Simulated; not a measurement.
# La4Co4O6Se4, PBE +U: a self-consistent calculation at fixed positions

Program: an electronic-structure code (development build), plane waves with its own PAW datasets. The cell matches entry 4103720 of the Crystallography Open Database, at 0.996 times its volume per atom.

## Input

Lengths are in Å, energies in eV and positions fractional. Keys for the starting density, mixing and convergence are left out.

```yaml
crystal:
  lattice:
    - [0.0, 0.0, 18.35859505]
    - [-4.05528196, 4.05528196, 0.0]
    - [2.02764098, 2.02764098, -9.17929752]
  atoms:
    - { symbol: La, position: [0.18344, 0.5, 0.0] }
    - { symbol: La, position: [0.68344, 0.0, 0.0] }
    - { symbol: La, position: [0.31656, 0.0, 0.0] }
    - { symbol: La, position: [0.81656, 0.5, 0.0] }
    - { symbol: Co, position: [0.25, 0.75, 0.5], spin: 3.0 }
    - { symbol: Co, position: [0.75, 0.25, 0.5], spin: 3.0 }
    - { symbol: Co, position: [0.25, 0.25, 0.5], spin: 3.0 }
    - { symbol: Co, position: [0.75, 0.75, 0.5], spin: 3.0 }
    - { symbol: O, position: [0.0, 0.25, 0.5] }
    - { symbol: O, position: [0.5, 0.75, 0.5] }
    - { symbol: O, position: [0.0, 0.75, 0.5] }
    - { symbol: O, position: [0.5, 0.25, 0.5] }
    - { symbol: O, position: [0.0, 0.5, 0.0] }
    - { symbol: O, position: [0.5, 0.0, 0.0] }
    - { symbol: Se, position: [0.09516, 0.0, 0.0] }
    - { symbol: Se, position: [0.59516, 0.5, 0.0] }
    - { symbol: Se, position: [0.40484, 0.5, 0.0] }
    - { symbol: Se, position: [0.90484, 0.0, 0.0] }
kpoints:
  mp_grid: { grid: [4, 3, 6], shift: [0.5, 0.5, 0.5] }
magnetization:
  spin_polarized: true
scf:
  occupations: { method: fermi_dirac, width: 0.0948 }
  lower_state_search: full
hamiltonian:
  pseudopotentials: { kind: paw }
  xc: pbe
  hubbard:
    projectors: all-electron-ortho-atomic
    sites: [{ species: Co, l: d, u: 7.79, j: 0.82 }]
basis:
  ecutwfc: 420
```

## Result

- Free energy: -70798.8429 eV per cell, -3933.2691 eV per atom (its zero depends on the PAW datasets)
- Energy extrapolated to zero smearing: -70798.8429 eV per cell
- Valence electrons: 212
- k-points at the start of the run: 36 (the crystal's symmetry wasn't imposed)
- Spin: collinear

Electrons near each atom are the smooth valence density's integral over a sphere (radii in Å: La 1.40, Co 1.39, O 0.95, Se 1.40). The spheres may overlap, only waves up to 11 Å⁻¹ are summed, and the values aren't ionic charges. The spin moments are the program's own, from other spheres that don't overlap.

| Atom | Electrons | Spin moment, μB |
|---|---|---|
| La 1 | 8.29 | 0.00 |
| La 2 | 8.30 | 0.00 |
| La 3 | 8.29 | 0.00 |
| La 4 | 8.30 | 0.00 |
| Co 5 | 16.28 | -2.53 |
| Co 6 | 16.28 | 2.53 |
| Co 7 | 16.28 | -2.53 |
| Co 8 | 16.28 | 2.53 |
| O 9 | 5.72 | 0.00 |
| O 10 | 5.72 | 0.00 |
| O 11 | 5.72 | 0.00 |
| O 12 | 5.72 | 0.00 |
| O 13 | 5.74 | 0.00 |
| O 14 | 5.74 | 0.00 |
| Se 15 | 15.17 | 0.00 |
| Se 16 | 15.17 | 0.00 |
| Se 17 | 15.17 | 0.00 |
| Se 18 | 15.17 | 0.00 |

Long-wave Fourier components of the smooth valence density, as its integral over the cell times exp(-iG·r), in electrons:

| h k l | d, Å | Re | Im |
|---|---|---|---|
| 2 0 -1 | 9.179 | 49.8 | 0.00 |
| 4 0 -2 | 4.590 | 48.7 | 0.00 |
| 1 1 0 | 3.960 | 22.2 | 0.00 |
| 1 -1 0 | 3.960 | 22.2 | 0.00 |
| 1 1 -1 | 3.960 | 22.2 | 0.00 |
| 1 -1 -1 | 3.960 | 22.2 | 0.00 |
| 4 1 -2 | 3.583 | 0.00 | 0.02 |
| 4 -1 -2 | 3.583 | 0.00 | 0.02 |
| 3 1 -1 | 3.380 | -1.58 | 0.00 |
| 3 -1 -1 | 3.380 | -1.58 | 0.00 |
| 3 1 -2 | 3.380 | -1.58 | 0.00 |
| 3 -1 -2 | 3.380 | -1.58 | 0.00 |
| 5 0 -2 | 3.092 | 0.00 | -0.03 |
| 5 0 -3 | 3.092 | 0.00 | -0.03 |

This state isn't known to be the ground state.
